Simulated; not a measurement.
# Cu2S2, PBEsol: a self-consistent calculation at fixed positions

Program: an electronic-structure code (development build), plane waves with its own PAW datasets. The cell is a known structure type with other elements put in, at an estimated volume. It was generated, and needn't be a real material.

## Input

Lengths are in Å, energies in eV and positions fractional. Keys for the starting density, mixing and convergence are left out.

```yaml
crystal:
  lattice:
    - [1.87045048, 3.2397128, 0.0]
    - [-1.87045048, 3.2397128, 0.0]
    - [0.0, 0.0, 6.10605971]
  atoms:
    - { symbol: Cu, position: [0.33333, 0.33334, 0.0] }
    - { symbol: Cu, position: [0.66666, 0.66667, 0.5] }
    - { symbol: S, position: [0.33333, 0.33334, 0.385] }
    - { symbol: S, position: [0.66666, 0.66667, 0.885] }
kpoints:
  mp_grid: { grid: [6, 6, 3], shift: [0.0, 0.0, 0.5] }
magnetization:
  spin_polarized: false
scf:
  occupations: { method: gaussian, width: 0.0124 }
  lower_state_search: "off"
hamiltonian:
  pseudopotentials: { kind: paw }
  xc: pbesol
basis:
  ecutwfc: 420
```

## Result

- Free energy: -14947.9520 eV per cell, -3736.9880 eV per atom (its zero depends on the PAW datasets)
- Energy extrapolated to zero smearing: -14947.9518 eV per cell
- Valence electrons: 50
- k-points at the start of the run: 14
- Spin: not polarised

Electrons near each atom are the smooth valence density's integral over a sphere (radii in Å: Cu 1.40, S 1.32). The spheres may overlap, only waves up to 11 Å⁻¹ are summed, and the values aren't ionic charges.

| Atom | Electrons |
|---|---|
| Cu 1 | 18.80 |
| Cu 2 | 18.80 |
| S 3 | 5.36 |
| S 4 | 5.36 |

Long-wave Fourier components of the smooth valence density, as its integral over the cell times exp(-iG·r), in electrons:

| h k l | d, Å | Re | Im |
|---|---|---|---|
| 0 1 0 | 3.240 | -17.9 | 0.00 |
| 1 0 0 | 3.240 | -17.9 | 0.00 |
| 1 1 0 | 3.240 | -17.9 | 0.00 |
| 0 0 2 | 3.053 | 29.9 | 5.25 |
| 0 1 1 | 2.862 | -2.69 | -21.5 |
| 0 1 -1 | 2.862 | 2.69 | -21.5 |
| 1 0 1 | 2.862 | -2.69 | -21.5 |
| 1 0 -1 | 2.862 | 2.69 | -21.5 |
| 1 1 1 | 2.862 | 2.69 | 21.5 |
| 1 1 -1 | 2.862 | -2.69 | 21.5 |
| 0 1 2 | 2.222 | -12.4 | -1.21 |
| 0 1 -2 | 2.222 | -12.4 | 1.21 |
| 1 0 2 | 2.222 | -12.4 | -1.21 |
| 1 0 -2 | 2.222 | -12.4 | 1.21 |

This state isn't known to be the ground state.
